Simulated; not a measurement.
# As4Cd4Ca2, a composed functional: a self-consistent calculation at fixed positions

Program: an electronic-structure code (development build), plane waves with its own PAW datasets. The cell is strained, with displaced atoms. It was generated, and needn't be a real material.

## Input

Lengths are in Å, energies in eV and positions fractional. Keys for the starting density, mixing and convergence are left out.

```yaml
crystal:
  lattice:
    - [6.645895, 3.812758, -0.001211]
    - [-2.225452, 3.830346, -0.058957]
    - [4.482911, -0.0929, 7.041795]
  atoms:
    - { symbol: As, position: [0.103115, 0.622337, 0.212718] }
    - { symbol: As, position: [0.514645, 0.16901, 0.253807] }
    - { symbol: As, position: [0.445955, 0.862288, 0.749185] }
    - { symbol: As, position: [0.946833, 0.378136, 0.768459] }
    - { symbol: Cd, position: [0.319265, 0.314082, 0.654934] }
    - { symbol: Cd, position: [0.833801, 0.802476, 0.631788] }
    - { symbol: Cd, position: [0.18206, 0.139607, 0.342458] }
    - { symbol: Cd, position: [0.669901, 0.733293, 0.400644] }
    - { symbol: Ca, position: [0.990961, 0.018268, 0.027037] }
    - { symbol: Ca, position: [0.503937, 0.499374, 0.004719] }
kpoints:
  mp_grid: { grid: [3, 4, 3], shift: [0.0, 0.0, 0.0] }
magnetization:
  spin_polarized: false
scf:
  occupations: { method: fermi_dirac }
  lower_state_search: "off"
hamiltonian:
  pseudopotentials: { kind: paw }
  xc: { exchange: { b88: 0.39, rpbe: 0.61 }, correlation: pbe }
basis:
  ecutwfc: 420
```

## Result

- Free energy: -56169.3755 eV per cell, -5616.9375 eV per atom (its zero depends on the PAW datasets)
- Energy extrapolated to zero smearing: -56169.3691 eV per cell
- Valence electrons: 160
- k-points at the start of the run: 19
- Spin: not polarised

Electrons near each atom are the smooth valence density's integral over a sphere (radii in Å: As 1.40, Cd 1.40, Ca 1.40). The spheres may overlap, only waves up to 11 Å⁻¹ are summed, and the values aren't ionic charges.

| Atom | Electrons |
|---|---|
| As 1 | 14.23 |
| As 2 | 14.25 |
| As 3 | 14.24 |
| As 4 | 14.14 |
| Cd 5 | 18.84 |
| Cd 6 | 18.76 |
| Cd 7 | 18.99 |
| Cd 8 | 18.78 |
| Ca 9 | 8.40 |
| Ca 10 | 8.50 |

Long-wave Fourier components of the smooth valence density, as its integral over the cell times exp(-iG·r), in electrons:

| h k l | d, Å | Re | Im |
|---|---|---|---|
| 0 0 1 | 7.011 | -26.1 | 1.17 |
| 1 0 0 | 6.725 | -2.54 | -7.79 |
| 1 0 1 | 6.722 | -3.69 | -4.83 |
| 0 1 -1 | 4.256 | -4.32 | 0.40 |
| 0 1 0 | 4.191 | 3.67 | 1.89 |
| 1 0 -1 | 3.991 | 12.5 | -6.09 |
| 1 0 2 | 3.989 | -3.72 | 13.2 |
| 1 -1 1 | 3.843 | -47.9 | 0.16 |
| 2 0 1 | 3.831 | -26.7 | 1.60 |
| 1 1 0 | 3.825 | -42.4 | 0.85 |
| 0 0 2 | 3.506 | -38.5 | -5.48 |
| 1 -1 2 | 3.404 | 33.0 | 2.66 |
| 1 1 -1 | 3.392 | 28.7 | 7.94 |
| 2 0 0 | 3.362 | 9.10 | 2.00 |

This state isn't known to be the ground state.
